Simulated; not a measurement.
# Gd2Mo2C3, a composed functional: a self-consistent calculation at fixed positions

Program: an electronic-structure code (development build), plane waves with its own PAW datasets. The cell is a slab in vacuum. It was generated, and needn't be a real material.

## Input

Lengths are in Å, energies in eV and positions fractional. Keys for the starting density, mixing and convergence are left out.

```yaml
crystal:
  lattice:
    - [6.159395, 0.0, 0.0]
    - [-0.921213, -3.238575, 0.0]
    - [0.0, 0.0, 20.55271568]
  atoms:
    - { symbol: Gd, position: [0.886818, 0.45996, 0.4496467], spin: 7.0 }
    - { symbol: Gd, position: [0.461966, 0.727596, 0.5460645], spin: 7.0 }
    - { symbol: Mo, position: [0.380664, 0.202034, 0.41357065], spin: 2.0 }
    - { symbol: Mo, position: [0.996604, 0.983915, 0.58642935], spin: 2.0 }
    - { symbol: C, position: [0.793978, 0.415877, 0.56750473], spin: 0.0 }
    - { symbol: C, position: [0.565911, 0.75045, 0.43474022], spin: 0.0 }
    - { symbol: C, position: [0.199273, 0.073399, 0.50408581], spin: 0.0 }
kpoints:
  mp_grid: { grid: [3, 6, 1], shift: [0.0, 0.5, 0.0] }
magnetization:
  spin_polarized: true
scf:
  occupations: { method: cold, width: 0.2843 }
hamiltonian:
  pseudopotentials: { kind: paw }
  xc: { exchange: r2scan, correlation: pbesol }
efield:
  axis: 3
  dipole_correction: true
  amplitude: -0.144
basis:
  ecutwfc: 500
```

## Result

- Free energy: -29418.5119 eV per cell, -4202.6446 eV per atom (its zero depends on the PAW datasets)
- Energy extrapolated to zero smearing: -29418.5209 eV per cell
- Valence electrons: 76
- k-points at the start of the run: 9
- Spin: collinear
- Total spin moment of the cell: about 18.4 μB

Electrons near each atom are the smooth valence density's integral over a sphere (radii in Å: Gd 1.40, Mo 1.40, C 1.06). The spheres may overlap, only waves up to 11 Å⁻¹ are summed, and the values aren't ionic charges. The spin moments are the program's own, from other spheres that don't overlap.

| Atom | Electrons | Spin moment, μB |
|---|---|---|
| Gd 1 | 15.78 | 7.03 |
| Gd 2 | 15.87 | 6.95 |
| Mo 3 | 12.80 | 0.72 |
| Mo 4 | 12.72 | 0.80 |
| C 5 | 3.81 | -0.11 |
| C 6 | 3.95 | -0.08 |
| C 7 | 3.83 | -0.15 |

Long-wave Fourier components of the smooth valence density, as its integral over the cell times exp(-iG·r), in electrons:

| h k l | d, Å | Re | Im |
|---|---|---|---|
| 0 0 1 | 20.553 | -68.7 | -0.27 |
| 0 0 2 | 10.276 | 49.2 | 0.45 |
| 0 0 3 | 6.851 | -24.1 | -0.45 |
| 1 0 0 | 5.924 | -1.28 | -0.01 |
| 1 0 1 | 5.693 | 0.59 | 4.01 |
| 1 0 -1 | 5.693 | 2.44 | -4.78 |
| 0 0 4 | 5.138 | 0.54 | 0.23 |
| 1 0 2 | 5.133 | -1.21 | -4.78 |
| 1 0 -2 | 5.133 | -2.85 | 7.23 |
| 1 0 3 | 4.481 | 3.25 | 1.61 |
| 1 0 -3 | 4.481 | 1.67 | -5.24 |
| 0 0 5 | 4.111 | 16.4 | 0.17 |
| 1 0 4 | 3.882 | -6.06 | 4.30 |
| 1 0 -4 | 3.882 | 1.14 | -1.24 |

A later search on this cell and these settings reached a state 12 meV per atom lower, so the state above isn't the ground state.
